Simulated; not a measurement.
# Ag12Lu3Li10Te5, r2SCAN: a self-consistent calculation at fixed positions

Program: an electronic-structure code (development build), plane waves with its own PAW datasets. The cell is a stack of two films. It was generated, and needn't be a real material.

## Input

Lengths are in Å, energies in eV and positions fractional. Keys for the starting density, mixing and convergence are left out.

```yaml
crystal:
  lattice:
    - [4.343621, 0.017254, 0.008475]
    - [-2.18895, -4.347237, 0.005693]
    - [0.063969, -0.075461, 32.670245]
  atoms:
    - { symbol: Ag, position: [0.579632, 0.076563, 0.01723] }
    - { symbol: Ag, position: [0.094849, 0.081095, 0.16421] }
    - { symbol: Ag, position: [0.577047, 0.043721, 0.311258] }
    - { symbol: Ag, position: [0.696724, 0.247091, 0.104174] }
    - { symbol: Ag, position: [0.198106, 0.269559, 0.244506] }
    - { symbol: Ag, position: [0.699481, 0.261547, 0.396382] }
    - { symbol: Ag, position: [0.988606, 0.852917, 0.075441] }
    - { symbol: Ag, position: [0.468412, 0.86993, 0.220629] }
    - { symbol: Ag, position: [0.030891, 0.907889, 0.365337] }
    - { symbol: Ag, position: [0.379254, 0.655605, 0.131741] }
    - { symbol: Ag, position: [0.871751, 0.658552, 0.277635] }
    - { symbol: Ag, position: [0.423482, 0.69807, 0.423484] }
    - { symbol: Lu, position: [0.323669, 0.443274, 0.043375] }
    - { symbol: Lu, position: [0.78636, 0.484422, 0.189745] }
    - { symbol: Lu, position: [0.313955, 0.458701, 0.338689] }
    - { symbol: Li, position: [0.251751, 0.795226, 0.535565] }
    - { symbol: Li, position: [0.567474, 0.459304, 0.638332] }
    - { symbol: Li, position: [0.946621, 0.14704, 0.754092] }
    - { symbol: Li, position: [0.246938, 0.794277, 0.860792] }
    - { symbol: Li, position: [0.599391, 0.51465, 0.967754] }
    - { symbol: Li, position: [0.615303, 0.51923, 0.477146] }
    - { symbol: Li, position: [0.910684, 0.133585, 0.589818] }
    - { symbol: Li, position: [0.30462, 0.830634, 0.694668] }
    - { symbol: Li, position: [0.585152, 0.483897, 0.808956] }
    - { symbol: Li, position: [0.933705, 0.151542, 0.916549] }
    - { symbol: Te, position: [0.913748, 0.143995, 0.508221] }
    - { symbol: Te, position: [0.297603, 0.825129, 0.619954] }
    - { symbol: Te, position: [0.611534, 0.505192, 0.722467] }
    - { symbol: Te, position: [0.920437, 0.140911, 0.834778] }
    - { symbol: Te, position: [0.26754, 0.816101, 0.947043] }
kpoints:
  mp_grid: { grid: [5, 4, 1], shift: [0.5, 0.0, 0.5] }
magnetization:
  spin_polarized: false
scf:
  occupations: { method: fermi_dirac, width: 0.0268 }
  lower_state_search: "off"
hamiltonian:
  pseudopotentials: { kind: paw }
  xc: r2scan
basis:
  ecutwfc: 500
```

## Result

- Free energy: -172518.7410 eV per cell, -5750.6247 eV per atom (its zero depends on the PAW datasets)
- Energy extrapolated to zero smearing: -172518.7319 eV per cell
- Valence electrons: 413
- k-points at the start of the run: 11
- Spin: not polarised

Electrons near each atom are the smooth valence density's integral over a sphere (radii in Å: Ag 1.40, Lu 1.40, Li 1.40, Te 1.40). The spheres may overlap, only waves up to 11 Å⁻¹ are summed, and the values aren't ionic charges.

| Atom | Electrons |
|---|---|
| Ag 1 | 18.27 |
| Ag 2 | 18.25 |
| Ag 3 | 18.21 |
| Ag 4 | 18.20 |
| Ag 5 | 18.20 |
| Ag 6 | 18.14 |
| Ag 7 | 18.19 |
| Ag 8 | 18.22 |
| Ag 9 | 18.25 |
| Ag 10 | 18.20 |
| Ag 11 | 18.15 |
| Ag 12 | 18.08 |
| Lu 13 | 22.94 |
| Lu 14 | 22.98 |
| Lu 15 | 23.00 |
| Li 16 | 2.62 |
| Li 17 | 2.69 |
| Li 18 | 2.62 |
| Li 19 | 2.60 |
| Li 20 | 2.86 |
| Li 21 | 2.75 |
| Li 22 | 2.70 |
| Li 23 | 2.81 |
| Li 24 | 2.61 |
| Li 25 | 2.64 |
| Te 26 | 14.21 |
| Te 27 | 14.32 |
| Te 28 | 14.24 |
| Te 29 | 14.28 |
| Te 30 | 14.27 |

Long-wave Fourier components of the smooth valence density, as its integral over the cell times exp(-iG·r), in electrons:

| h k l | d, Å | Re | Im |
|---|---|---|---|
| 0 0 1 | 32.670 | 32.7 | -148 |
| 0 0 2 | 16.335 | -28.7 | -15.1 |
| 0 0 3 | 10.890 | 25.6 | -32.1 |
| 0 0 4 | 8.167 | -20.3 | -17.0 |
| 0 0 5 | 6.534 | 18.0 | -1.89 |
| 0 0 6 | 5.445 | 9.40 | -31.4 |
| 0 0 7 | 4.667 | -17.9 | -5.80 |
| 0 1 0 | 4.338 | 2.42 | -2.93 |
| 0 1 1 | 4.303 | -2.83 | 1.92 |
| 0 1 -1 | 4.298 | 5.11 | -17.7 |
| 0 1 2 | 4.198 | 27.8 | 9.89 |
| 0 1 -2 | 4.188 | 15.2 | -9.52 |
| 0 0 8 | 4.084 | -1.01 | 12.4 |
| 0 1 3 | 4.037 | -21.6 | 40.4 |

This state isn't known to be the ground state.
